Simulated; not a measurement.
# TlBr, PBEsol: a self-consistent calculation at fixed positions

Program: an electronic-structure code (development build), plane waves with its own PAW datasets. The cell is a known structure type with other elements put in, then strained and with its atoms displaced. It was generated, and needn't be a real material.

## Input

Lengths are in Å, energies in eV and positions fractional. Keys for the starting density, mixing and convergence are left out.

```yaml
crystal:
  lattice:
    - [-0.003467, 3.081817, 3.099001]
    - [3.094001, 0.002337, 3.093197]
    - [3.096412, 3.078423, -7.4e-05]
  atoms:
    - { symbol: Tl, position: [0.986349, 0.006519, 0.9807] }
    - { symbol: Br, position: [0.511859, 0.500642, 0.483934] }
kpoints:
  mp_grid: { grid: [5, 5, 5], shift: [0.0, 0.5, 0.5] }
magnetization:
  spin_polarized: false
scf:
  occupations: { method: fermi_dirac }
  lower_state_search: "off"
hamiltonian:
  pseudopotentials: { kind: paw }
  xc: pbesol
basis:
  ecutwfc: 420
```

## Result

- Free energy: -14033.5131 eV per cell, -7016.7565 eV per atom (its zero depends on the PAW datasets)
- Energy extrapolated to zero smearing: -14033.5130 eV per cell
- Valence electrons: 20
- k-points at the start of the run: 63
- Spin: not polarised

Electrons near each atom are the smooth valence density's integral over a sphere (radii in Å: Tl 1.40, Br 1.40). The spheres may overlap, only waves up to 11 Å⁻¹ are summed, and the values aren't ionic charges.

| Atom | Electrons |
|---|---|
| Tl 1 | 11.23 |
| Br 2 | 6.09 |

Long-wave Fourier components of the smooth valence density, as its integral over the cell times exp(-iG·r), in electrons:

| h k l | d, Å | Re | Im |
|---|---|---|---|
| 1 0 0 | 3.574 | 4.36 | 0.97 |
| 0 0 1 | 3.568 | 4.33 | 0.60 |
| 1 1 1 | 3.568 | 4.26 | 1.25 |
| 0 1 0 | 3.565 | 4.37 | -0.32 |
| 0 1 1 | 3.097 | 10.2 | 0.87 |
| 1 1 0 | 3.096 | 10.2 | 0.07 |
| 1 0 1 | 3.079 | 9.98 | 1.53 |
| 1 0 -1 | 2.192 | 5.67 | -0.37 |
| 1 2 1 | 2.188 | 5.64 | 0.58 |
| 2 1 1 | 2.185 | 5.51 | 1.05 |
| 1 -1 0 | 2.184 | 5.61 | 0.48 |
| 1 1 2 | 2.183 | 5.45 | 1.41 |
| 0 1 -1 | 2.181 | 5.57 | -0.84 |
| 2 1 0 | 1.868 | 2.83 | 0.51 |

This state isn't known to be the ground state.
